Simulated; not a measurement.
# ReHg, r2SCAN: a self-consistent calculation at fixed positions

Program: an electronic-structure code (development build), plane waves with its own PAW datasets. The cell is a crystal's, with a point defect. It was generated, and needn't be a real material.

## Input

Lengths are in Å, energies in eV and positions fractional. Keys for the starting density, mixing and convergence are left out.

```yaml
crystal:
  lattice:
    - [-0.020046, 3.369812, 3.312679]
    - [3.272644, -0.007405, 3.300039]
    - [3.303503, 3.388031, -0.038264]
  atoms:
    - { symbol: Re, position: [0.008056, 0.960704, 0.067651] }
    - { symbol: Hg, position: [0.210052, 0.24329, 0.27602] }
kpoints:
  mp_grid: { grid: [5, 5, 5], shift: [0.5, 0.0, 0.5] }
magnetization:
  spin_polarized: false
scf:
  occupations: { method: fermi_dirac }
  lower_state_search: "off"
hamiltonian:
  pseudopotentials: { kind: paw }
  xc: r2scan
basis:
  ecutwfc: 500
```

## Result

- Free energy: -24701.4806 eV per cell, -12350.7403 eV per atom (its zero depends on the PAW datasets)
- Energy extrapolated to zero smearing: -24701.3591 eV per cell
- Valence electrons: 35
- k-points at the start of the run: 63
- Spin: not polarised

Electrons near each atom are the smooth valence density's integral over a sphere (radii in Å: Re 1.40, Hg 1.40). The spheres may overlap, only waves up to 11 Å⁻¹ are summed, and the values aren't ionic charges.

| Atom | Electrons |
|---|---|
| Re 1 | 13.09 |
| Hg 2 | 18.62 |

Long-wave Fourier components of the smooth valence density, as its integral over the cell times exp(-iG·r), in electrons:

| h k l | d, Å | Re | Im |
|---|---|---|---|
| 0 0 1 | 3.885 | 6.80 | -18.9 |
| 1 0 0 | 3.857 | 13.8 | -14.9 |
| 0 1 0 | 3.836 | 10.4 | -12.3 |
| 1 1 1 | 3.825 | 7.85 | 12.3 |
| 1 0 1 | 3.382 | -5.49 | -5.45 |
| 1 1 0 | 3.325 | -4.07 | -2.15 |
| 0 1 1 | 3.298 | -4.51 | 0.03 |
| 0 1 -1 | 2.380 | 14.5 | 5.85 |
| 1 1 2 | 2.365 | 14.6 | -4.03 |
| 2 1 1 | 2.362 | 14.9 | 1.95 |
| 1 0 -1 | 2.360 | 14.6 | 6.17 |
| 1 -1 0 | 2.358 | 15.3 | 0.24 |
| 1 2 1 | 2.324 | 15.3 | 1.75 |
| 1 0 2 | 2.041 | 3.49 | 4.14 |

This state isn't known to be the ground state.
